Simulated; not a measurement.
# ZnAg, PBE: a self-consistent calculation at fixed positions

Program: an electronic-structure code (development build), plane waves with its own PAW datasets. The cell matches entry 1509567 of the Crystallography Open Database, at 1.007 times its volume per atom.

## Input

Lengths are in Å, energies in eV and positions fractional. Keys for the starting density, mixing and convergence are left out.

```yaml
crystal:
  lattice:
    - [3.095146, 0.0, 0.0]
    - [0.0, 3.095146, 0.0]
    - [0.0, 0.0, 3.095146]
  atoms:
    - { symbol: Zn, position: [0.5, 0.5, 0.5] }
    - { symbol: Ag, position: [0.0, 0.0, 0.0] }
kpoints:
  mp_grid: { grid: [6, 6, 6], shift: [0.5, 0.5, 0.5] }
magnetization:
  spin_polarized: false
scf:
  occupations: { method: fermi_dirac, width: 0.0102 }
  lower_state_search: "off"
hamiltonian:
  pseudopotentials: { kind: paw }
  xc: pbe
basis:
  ecutwfc: 420
```

## Result

- Free energy: -10909.6713 eV per cell, -5454.8356 eV per atom (its zero depends on the PAW datasets)
- Energy extrapolated to zero smearing: -10909.6708 eV per cell
- Valence electrons: 31
- k-points at the start of the run: 10
- Spin: not polarised

Electrons near each atom are the smooth valence density's integral over a sphere (radii in Å: Zn 1.40, Ag 1.40). The spheres may overlap, only waves up to 11 Å⁻¹ are summed, and the values aren't ionic charges.

| Atom | Electrons |
|---|---|
| Zn 1 | 11.45 |
| Ag 2 | 18.16 |

Long-wave Fourier components of the smooth valence density, as its integral over the cell times exp(-iG·r), in electrons:

| h k l | d, Å | Re | Im |
|---|---|---|---|
| 0 0 1 | 3.095 | 4.33 | 0.00 |
| 0 1 0 | 3.095 | 4.33 | 0.00 |
| 1 0 0 | 3.095 | 4.33 | 0.00 |
| 0 1 1 | 2.189 | 16.2 | 0.00 |
| 0 1 -1 | 2.189 | 16.2 | 0.00 |
| 1 0 1 | 2.189 | 16.2 | 0.00 |
| 1 0 -1 | 2.189 | 16.2 | 0.00 |
| 1 1 0 | 2.189 | 16.2 | 0.00 |
| 1 -1 0 | 2.189 | 16.2 | 0.00 |
| 1 1 1 | 1.787 | 1.26 | 0.00 |
| 1 1 -1 | 1.787 | 1.26 | 0.00 |
| 1 -1 1 | 1.787 | 1.26 | 0.00 |
| 1 -1 -1 | 1.787 | 1.26 | 0.00 |
| 0 0 2 | 1.548 | 10.4 | 0.00 |

This state isn't known to be the ground state.
